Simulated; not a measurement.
# S4GePbCu2, r2SCAN with spin-orbit coupling: a self-consistent calculation at fixed positions

Program: an electronic-structure code (development build), plane waves with its own PAW datasets. The cell is a known structure type with other elements put in, then strained and with its atoms displaced. It was generated, and needn't be a real material.

## Input

Lengths are in Å, energies in eV and positions fractional. Keys for the starting density, mixing and convergence are left out.

```yaml
crystal:
  lattice:
    - [-0.04561, 5.407788, -0.110017]
    - [5.693111, -0.04561, -0.115965]
    - [2.935148, 2.786773, -5.177519]
  atoms:
    - { symbol: S, position: [0.397379, 0.409301, 0.746965] }
    - { symbol: S, position: [0.598826, 0.162547, 0.266554] }
    - { symbol: S, position: [0.888239, 0.865483, 0.730147] }
    - { symbol: S, position: [0.1366, 0.613075, 0.262419] }
    - { symbol: Ge, position: [0.494827, 0.496774, 0.000855] }
    - { symbol: Pb, position: [0.987504, 0.986878, 0.002347] }
    - { symbol: Cu, position: [0.749253, 0.260003, 0.497929], spin: 1, spin_axis: [0.44663, 0.42405, -0.78784] }
    - { symbol: Cu, position: [0.253694, 0.756213, 0.494886], spin: 1, spin_axis: [0.44663, 0.42405, -0.78784] }
kpoints:
  mp_grid: { grid: [4, 4, 4], shift: [0.0, 0.0, 0.0] }
magnetization:
  noncollinear: true
  spin_orbit: true
scf:
  occupations: { method: fermi_dirac }
hamiltonian:
  pseudopotentials: { kind: paw_fr }
  xc: r2scan
basis:
  ecutwfc: 500
```

## Result

- Free energy: -33070.1574 eV per cell, -4133.7697 eV per atom (its zero depends on the PAW datasets)
- Energy extrapolated to zero smearing: -33070.1411 eV per cell
- Valence electrons: 90
- k-points at the start of the run: 64
- Spin: spinor wavefunctions, with every site's spin moment under 0.01 μB

Electrons near each atom are the smooth valence density's integral over a sphere (radii in Å: S 1.32, Ge 1.40, Pb 1.40, Cu 1.40). The spheres may overlap, only waves up to 11 Å⁻¹ are summed, and the values aren't ionic charges.

| Atom | Electrons |
|---|---|
| S 1 | 5.54 |
| S 2 | 5.56 |
| S 3 | 5.56 |
| S 4 | 5.56 |
| Ge 5 | 13.31 |
| Pb 6 | 12.25 |
| Cu 7 | 18.72 |
| Cu 8 | 18.78 |

Long-wave Fourier components of the smooth valence density, as the integral over the cell of the density times exp(-iG·r), in electrons:

| h k l | d, Å | Re | Im |
|---|---|---|---|
| 0 0 1 | 5.058 | -12.9 | -1.03 |
| 0 1 1 | 5.052 | -2.43 | 0.55 |
| 0 1 0 | 4.870 | -3.36 | 0.69 |
| 1 0 1 | 4.851 | -2.12 | 0.59 |
| 1 0 0 | 4.686 | -2.47 | -0.07 |
| 1 -1 0 | 3.953 | -11.6 | -2.40 |
| 1 1 1 | 3.884 | -11.9 | 2.99 |
| 1 1 2 | 3.172 | 46.1 | -10.3 |
| 1 -1 1 | 3.116 | 46.7 | 12.9 |
| 1 -1 -1 | 3.114 | 47.7 | -9.90 |
| 1 1 0 | 2.996 | 47.2 | 10.3 |
| 0 1 2 | 2.957 | -1.20 | -0.09 |
| 1 0 2 | 2.916 | -1.05 | -0.05 |
| 0 1 -1 | 2.848 | -1.26 | 0.21 |

This state isn't known to be the ground state.
